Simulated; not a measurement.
# Se4GaZnCu2, PBE with spin-orbit coupling: a self-consistent calculation at fixed positions

Program: an electronic-structure code (development build), plane waves with its own PAW datasets. The cell is a known structure type with other elements put in, then strained and with its atoms displaced. It was generated, and needn't be a real material.

## Input

Lengths are in Å, energies in eV and positions fractional. Keys for the starting density, mixing and convergence are left out.

```yaml
crystal:
  lattice:
    - [0.004493, 5.546451, 0.002875]
    - [5.554749, 0.004493, 0.001402]
    - [2.77825, 2.772662, -5.421559]
  atoms:
    - { symbol: Se, position: [0.395676, 0.412314, 0.732169] }
    - { symbol: Se, position: [0.604405, 0.125839, 0.271476] }
    - { symbol: Se, position: [0.86733, 0.865784, 0.731807] }
    - { symbol: Se, position: [0.141415, 0.60129, 0.277423] }
    - { symbol: Ga, position: [0.505041, 0.510506, 0.981857] }
    - { symbol: Zn, position: [0.984265, 0.991169, 0.002276] }
    - { symbol: Cu, position: [0.747617, 0.257897, 0.501169], spin: 1, spin_axis: [0.41508, 0.41425, -0.81] }
    - { symbol: Cu, position: [0.235938, 0.741968, 0.493952], spin: 1, spin_axis: [0.41508, 0.41425, -0.81] }
kpoints:
  mp_grid: { grid: [4, 4, 4], shift: [0.5, 0.5, 0.0] }
magnetization:
  noncollinear: true
  spin_orbit: true
scf:
  occupations: { method: fermi_dirac }
hamiltonian:
  pseudopotentials: { kind: paw_fr }
  xc: pbe
basis:
  ecutwfc: 420
```

## Result

- Free energy: -42233.0030 eV per cell, -5279.1254 eV per atom (its zero depends on the PAW datasets)
- Energy extrapolated to zero smearing: -42232.9406 eV per cell
- Valence electrons: 127
- k-points at the start of the run: 64
- Spin: spinor wavefunctions, with every site's spin moment under 0.01 μB

Electrons near each atom are the smooth valence density's integral over a sphere (radii in Å: Se 1.40, Ga 1.40, Zn 1.40, Cu 1.40). The spheres may overlap, only waves up to 11 Å⁻¹ are summed, and the values aren't ionic charges.

| Atom | Electrons |
|---|---|
| Se 1 | 15.26 |
| Se 2 | 15.16 |
| Se 3 | 15.26 |
| Se 4 | 15.34 |
| Ga 5 | 12.40 |
| Zn 6 | 11.13 |
| Cu 7 | 18.74 |
| Cu 8 | 18.99 |

Long-wave Fourier components of the smooth valence density, as its integral over the cell times exp(-iG·r), in electrons:

| h k l | d, Å | Re | Im |
|---|---|---|---|
| 0 0 1 | 5.424 | -20.3 | 0.73 |
| 0 1 0 | 4.945 | -6.41 | 2.74 |
| 0 1 1 | 4.943 | -2.10 | -1.77 |
| 1 0 0 | 4.940 | -3.44 | 0.95 |
| 1 0 1 | 4.936 | -6.61 | 0.89 |
| 1 1 1 | 3.928 | -11.7 | -2.00 |
| 1 -1 0 | 3.922 | -12.0 | 1.75 |
| 1 1 0 | 3.183 | 48.4 | 46.3 |
| 1 1 2 | 3.180 | 44.4 | -39.1 |
| 1 -1 -1 | 3.179 | 48.3 | -43.8 |
| 1 -1 1 | 3.177 | 48.7 | 47.4 |
| 0 1 -1 | 3.031 | 4.73 | 2.84 |
| 1 0 -1 | 3.030 | 2.31 | 2.17 |
| 0 1 2 | 3.030 | 0.03 | -2.84 |

This state isn't known to be the ground state.
